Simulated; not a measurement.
# SnTiPd, r2SCAN +U: a self-consistent calculation at fixed positions

Program: an electronic-structure code (development build), plane waves with its own PAW datasets. The cell is a known structure type with other elements put in, at an estimated volume. It was generated, and needn't be a real material.

## Input

Lengths are in Å, energies in eV and positions fractional. Keys for the starting density, mixing and convergence are left out.

```yaml
crystal:
  lattice:
    - [0.0, 3.030425, 3.030425]
    - [3.030425, 0.0, 3.030425]
    - [3.030425, 3.030425, 0.0]
  atoms:
    - { symbol: Sn, position: [0.5, 0.5, 0.5] }
    - { symbol: Ti, position: [0.0, 0.0, 0.0] }
    - { symbol: Pd, position: [0.25, 0.25, 0.25] }
kpoints:
  mp_grid: { grid: [5, 5, 5], shift: [0.0, 0.0, 0.0] }
magnetization:
  spin_polarized: false
scf:
  occupations: { method: gaussian, width: 0.0237 }
  lower_state_search: "off"
hamiltonian:
  pseudopotentials: { kind: paw }
  xc: r2scan
  hubbard:
    projectors: all-electron-ortho-atomic
    sites: [{ species: Ti, l: d, u_eff: 4.86 }]
basis:
  ecutwfc: 500
```

## Result

- Free energy: -15525.8029 eV per cell, -5175.2676 eV per atom (its zero depends on the PAW datasets)
- Energy extrapolated to zero smearing: -15525.8029 eV per cell
- Valence electrons: 44
- k-points at the start of the run: 10
- Spin: not polarised

Electrons near each atom are the smooth valence density's integral over a sphere (radii in Å: Sn 1.40, Ti 1.40, Pd 1.40). The spheres may overlap, only waves up to 11 Å⁻¹ are summed, and the values aren't ionic charges.

| Atom | Electrons |
|---|---|
| Sn 1 | 12.60 |
| Ti 2 | 10.73 |
| Pd 3 | 17.81 |

Eigenvalues of the Hubbard occupation matrices (for one spin):

- Ti 2 3d: 0.18 0.18 0.33 0.33 0.33

Long-wave Fourier components of the smooth valence density, as its integral over the cell times exp(-iG·r), in electrons:

| h k l | d, Å | Re | Im |
|---|---|---|---|
| 0 0 1 | 3.499 | -1.23 | -13.0 |
| 0 1 0 | 3.499 | -1.23 | -13.0 |
| 1 0 0 | 3.499 | -1.23 | -13.0 |
| 1 1 1 | 3.499 | -1.23 | 13.0 |
| 0 1 1 | 3.030 | 3.72 | 0.00 |
| 1 0 1 | 3.030 | 3.72 | 0.00 |
| 1 1 0 | 3.030 | 3.72 | 0.00 |
| 0 1 -1 | 2.143 | 19.0 | 0.00 |
| 1 0 -1 | 2.143 | 19.0 | 0.00 |
| 1 1 2 | 2.143 | 19.0 | 0.00 |
| 1 2 1 | 2.143 | 19.0 | 0.00 |
| 1 -1 0 | 2.143 | 19.0 | 0.00 |
| 2 1 1 | 2.143 | 19.0 | 0.00 |
| 0 1 2 | 1.827 | -0.34 | 6.22 |

This state isn't known to be the ground state.
